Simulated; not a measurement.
# Rh4Nd2, ωPBEh: a self-consistent calculation at fixed positions

Program: an electronic-structure code (development build), plane waves with its own PAW datasets. The cell is a known structure type with other elements put in, at an estimated volume. It was generated, and needn't be a real material.

## Input

Lengths are in Å, energies in eV and positions fractional. Keys for the starting density, mixing and convergence are left out.

```yaml
crystal:
  lattice:
    - [0.0, 3.74464, 3.74464]
    - [3.74464, 0.0, 3.74464]
    - [3.74464, 3.74464, 0.0]
  atoms:
    - { symbol: Rh, position: [0.625, 0.625, 0.625] }
    - { symbol: Rh, position: [0.125, 0.625, 0.625] }
    - { symbol: Rh, position: [0.625, 0.625, 0.125] }
    - { symbol: Rh, position: [0.625, 0.125, 0.625] }
    - { symbol: Nd, position: [0.0, 0.0, 0.0] }
    - { symbol: Nd, position: [0.25, 0.25, 0.25] }
kpoints:
  mp_grid: { grid: [3, 3, 3], shift: [0, 0, 0] }
magnetization:
  spin_polarized: false
scf:
  occupations: { method: fermi_dirac }
hamiltonian:
  pseudopotentials: { kind: paw }
  xc: wpbeh
basis:
  ecutwfc: 420
```

## Result

The hybrid ran on the mesh above. Its free energy and density were then corrected to a 4×4×4 mesh, by adding the change that a PBE run showed between the two meshes.

- Free energy: -40263.9031 eV per cell, -6710.6505 eV per atom (its zero depends on the PAW datasets)
- Valence electrons: 96
- Spin: not polarised

Electrons near each atom are the smooth valence density's integral over a sphere (radii in Å: Rh 1.40, Nd 1.40). The spheres may overlap, only waves up to 11 Å⁻¹ are summed, and the values aren't ionic charges.

| Atom | Electrons |
|---|---|
| Rh 1 | 16.49 |
| Rh 2 | 16.49 |
| Rh 3 | 16.49 |
| Rh 4 | 16.49 |
| Nd 5 | 11.62 |
| Nd 6 | 11.62 |

Long-wave Fourier components of the smooth valence density, as the integral over the cell of the density times exp(-iG·r), in electrons:

| h k l | d, Å | Re | Im |
|---|---|---|---|
| 0 0 1 | 4.324 | -9.79 | 9.79 |
| 0 1 0 | 4.324 | -9.79 | 9.79 |
| 1 0 0 | 4.324 | -9.79 | 9.79 |
| 1 1 1 | 4.324 | -9.80 | -9.80 |
| 0 1 -1 | 2.648 | 10.7 | 0.00 |
| 1 0 -1 | 2.648 | 10.7 | 0.00 |
| 1 1 2 | 2.648 | 10.7 | 0.00 |
| 1 2 1 | 2.648 | 10.7 | 0.00 |
| 1 -1 0 | 2.648 | 10.7 | 0.00 |
| 2 1 1 | 2.648 | 10.7 | 0.00 |
| 0 1 2 | 2.258 | 15.3 | 15.3 |
| 0 2 1 | 2.258 | 15.3 | 15.3 |
| 1 0 2 | 2.258 | 15.3 | 15.3 |
| 1 1 -1 | 2.258 | 15.3 | -15.3 |

This state isn't known to be the ground state. Spin polarisation was switched off, and a magnetic state may lie much lower.
